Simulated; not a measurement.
# YSbCo, HSE06: a self-consistent calculation at fixed positions

Program: an electronic-structure code (development build), plane waves with its own PAW datasets. The cell is a known structure type with other elements put in, then strained and with its atoms displaced. It was generated, and needn't be a real material.

## Input

Lengths are in Å, energies in eV and positions fractional. Keys for the starting density, mixing and convergence are left out.

```yaml
crystal:
  lattice:
    - [-0.018185, 3.139118, 3.146882]
    - [3.173994, -0.013147, 3.141844]
    - [3.149294, 3.109381, 0.011552]
  atoms:
    - { symbol: "Y", position: [0.504422, 0.484903, 0.509085] }
    - { symbol: Sb, position: [0.993808, 0.009751, 0.997638] }
    - { symbol: Co, position: [0.251025, 0.241656, 0.256304], spin: 3.0 }
kpoints:
  mp_grid: { grid: [5, 5, 5], shift: [0, 0, 0] }
magnetization:
  spin_polarized: true
scf:
  occupations: { method: fermi_dirac }
hamiltonian:
  pseudopotentials: { kind: paw }
  xc: hse06
basis:
  ecutwfc: 420
```

## Result

- Free energy: -15465.9398 eV per cell, -5155.3133 eV per atom (its zero depends on the PAW datasets)
- Energy extrapolated to zero smearing: -15465.9317 eV per cell
- Valence electrons: 43
- k-points at the start of the run: 63
- Spin: collinear
- Total spin moment of the cell: about -1.0 μB

Electrons near each atom are the smooth valence density's integral over a sphere (radii in Å: Y 1.40, Sb 1.40, Co 1.39). The spheres may overlap, only waves up to 11 Å⁻¹ are summed, and the values aren't ionic charges. The spin moments are the program's own, from other spheres that don't overlap.

| Atom | Electrons | Spin moment, μB |
|---|---|---|
| Y 1 | 9.03 | 0.10 |
| Sb 2 | 13.31 | -0.01 |
| Co 3 | 16.83 | -1.22 |

Long-wave Fourier components of the smooth valence density, as its integral over the cell times exp(-iG·r), in electrons:

| h k l | d, Å | Re | Im |
|---|---|---|---|
| 1 0 0 | 3.654 | 3.79 | -13.3 |
| 0 1 0 | 3.646 | 4.62 | -15.1 |
| 1 1 1 | 3.626 | 3.78 | 13.7 |
| 0 0 1 | 3.608 | 3.33 | -13.3 |
| 0 1 1 | 3.171 | 1.88 | -0.39 |
| 1 1 0 | 3.139 | 1.81 | -0.43 |
| 1 0 1 | 3.131 | 1.67 | 0.63 |
| 1 -1 0 | 2.243 | 20.7 | -0.39 |
| 1 2 1 | 2.233 | 20.5 | 0.52 |
| 1 0 -1 | 2.228 | 20.4 | 0.60 |
| 2 1 1 | 2.222 | 20.5 | 0.15 |
| 1 1 2 | 2.213 | 20.4 | -0.46 |
| 0 1 -1 | 2.211 | 20.3 | 0.98 |
| 0 2 1 | 1.915 | 2.31 | 8.19 |

This state isn't known to be the ground state.
